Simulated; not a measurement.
# Si2Pt2Th, r2SCAN: a self-consistent calculation at fixed positions

Program: an electronic-structure code (development build), plane waves with its own PAW datasets. The cell is strained, with displaced atoms. It was generated, and needn't be a real material.

## Input

Lengths are in Å, energies in eV and positions fractional. Keys for the starting density, mixing and convergence are left out.

```yaml
crystal:
  lattice:
    - [0.056052, 4.325994, -0.074812]
    - [4.251802, 0.056052, 0.066785]
    - [2.077142, 2.277036, -4.868384]
  atoms:
    - { symbol: Si, position: [0.378307, 0.364061, 0.256026] }
    - { symbol: Si, position: [0.615826, 0.603689, 0.746762] }
    - { symbol: Pt, position: [0.735437, 0.255529, 0.500593] }
    - { symbol: Pt, position: [0.273181, 0.762109, 0.499998] }
    - { symbol: Th, position: [0.005, 0.021666, 0.00022] }
kpoints:
  mp_grid: { grid: [5, 5, 4], shift: [0.0, 0.5, 0.0] }
magnetization:
  spin_polarized: false
scf:
  occupations: { method: gaussian, width: 0.1547 }
  lower_state_search: "off"
hamiltonian:
  pseudopotentials: { kind: paw }
  xc: r2scan
basis:
  ecutwfc: 500
```

## Result

- Free energy: -39601.3423 eV per cell, -7920.2685 eV per atom (its zero depends on the PAW datasets)
- Energy extrapolated to zero smearing: -39601.3296 eV per cell
- Valence electrons: 56
- k-points at the start of the run: 51
- Spin: not polarised

Electrons near each atom are the smooth valence density's integral over a sphere (radii in Å: Si 1.40, Pt 1.40, Th 1.40). The spheres may overlap, only waves up to 11 Å⁻¹ are summed, and the values aren't ionic charges.

| Atom | Electrons |
|---|---|
| Si 1 | 3.83 |
| Si 2 | 3.87 |
| Pt 3 | 17.36 |
| Pt 4 | 17.34 |
| Th 5 | 8.49 |

Long-wave Fourier components of the smooth valence density, as its integral over the cell times exp(-iG·r), in electrons:

| h k l | d, Å | Re | Im |
|---|---|---|---|
| 0 0 1 | 4.860 | -22.1 | 0.05 |
| 1 0 1 | 4.003 | 6.59 | -0.32 |
| 0 1 0 | 3.940 | 3.61 | -1.15 |
| 1 0 0 | 3.899 | -0.10 | -0.15 |
| 0 1 1 | 3.848 | 2.74 | -1.02 |
| 1 1 1 | 3.072 | -15.9 | 1.50 |
| 1 -1 0 | 2.990 | -15.9 | -0.43 |
| 1 0 2 | 2.638 | 1.64 | -0.03 |
| 0 1 -1 | 2.618 | 3.15 | -0.25 |
| 1 -1 1 | 2.602 | 21.3 | 0.79 |
| 1 1 2 | 2.599 | 21.0 | -2.10 |
| 1 1 0 | 2.594 | 21.2 | -1.97 |
| 1 0 -1 | 2.550 | 5.47 | -0.11 |
| 0 1 2 | 2.538 | 3.56 | -0.29 |

This state isn't known to be the ground state.
